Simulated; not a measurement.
# Al3C2MgCr3B4, r2SCAN: a self-consistent calculation at fixed positions

Program: an electronic-structure code (development build), plane waves with its own PAW datasets. The cell is a stack of two films. It was generated, and needn't be a real material.

## Input

Lengths are in Å, energies in eV and positions fractional. Keys for the starting density, mixing and convergence are left out.

```yaml
crystal:
  lattice:
    - [7.018459, 0.123185, 0.004219]
    - [-0.067506, -3.762015, 0.005118]
    - [0.003055, -0.006761, 5.213856]
  atoms:
    - { symbol: Al, position: [0.733561, 0.852698, 0.070997] }
    - { symbol: Al, position: [0.991449, 0.365668, 0.213822] }
    - { symbol: C, position: [0.09571, 0.874765, 0.065787] }
    - { symbol: C, position: [0.627683, 0.353446, 0.220559] }
    - { symbol: Mg, position: [0.356664, 0.850171, 0.363938] }
    - { symbol: Cr, position: [0.113963, 0.487568, 0.857676] }
    - { symbol: Cr, position: [0.486203, 0.476989, 0.853278] }
    - { symbol: Al, position: [0.306015, 0.995926, 0.820863] }
    - { symbol: B, position: [0.019514, 0.984771, 0.843939] }
    - { symbol: B, position: [0.585564, 0.969776, 0.86148] }
    - { symbol: B, position: [0.908614, 0.243193, 0.567006] }
    - { symbol: B, position: [0.700196, 0.236022, 0.571672] }
    - { symbol: Cr, position: [0.798827, 0.717084, 0.587034] }
kpoints:
  mp_grid: { grid: [3, 5, 4], shift: [0.0, 0.0, 0.5] }
magnetization:
  spin_polarized: false
scf:
  occupations: { method: gaussian, width: 0.0176 }
  lower_state_search: "off"
hamiltonian:
  pseudopotentials: { kind: paw }
  xc: r2scan
basis:
  ecutwfc: 500
```

## Result

- Free energy: -14810.5205 eV per cell, -1139.2708 eV per atom (its zero depends on the PAW datasets)
- Energy extrapolated to zero smearing: -14810.5205 eV per cell
- Valence electrons: 81
- k-points at the start of the run: 30
- Spin: not polarised

Electrons near each atom are the smooth valence density's integral over a sphere (radii in Å: Al 1.40, C 1.06, Mg 1.40, Cr 1.40, B 1.15). The spheres may overlap, only waves up to 11 Å⁻¹ are summed, and the values aren't ionic charges.

| Atom | Electrons |
|---|---|
| Al 1 | 3.23 |
| Al 2 | 2.93 |
| C 3 | 4.46 |
| C 4 | 3.60 |
| Mg 5 | 8.85 |
| Cr 6 | 14.79 |
| Cr 7 | 14.25 |
| Al 8 | 3.57 |
| B 9 | 4.12 |
| B 10 | 3.61 |
| B 11 | 3.67 |
| B 12 | 3.54 |
| Cr 13 | 14.30 |

Long-wave Fourier components of the smooth valence density, as its integral over the cell times exp(-iG·r), in electrons:

| h k l | d, Å | Re | Im |
|---|---|---|---|
| 1 0 0 | 7.015 | -1.48 | 1.27 |
| 0 0 1 | 5.214 | 4.00 | 19.3 |
| 1 0 1 | 4.187 | -2.79 | -9.69 |
| 1 0 -1 | 4.182 | 2.14 | -16.5 |
| 0 1 0 | 3.760 | -13.8 | 11.0 |
| 2 0 0 | 3.508 | 3.53 | -1.36 |
| 1 -1 0 | 3.364 | 2.04 | -0.96 |
| 1 1 0 | 3.266 | 0.01 | 1.79 |
| 0 1 1 | 3.054 | -8.75 | -23.8 |
| 0 1 -1 | 3.046 | -9.96 | 6.75 |
| 2 0 1 | 2.912 | 21.6 | -11.8 |
| 2 0 -1 | 2.909 | 9.91 | -23.7 |
| 1 -1 -1 | 2.829 | 6.74 | -6.32 |
| 1 -1 1 | 2.825 | -3.73 | 15.8 |

This state isn't known to be the ground state.
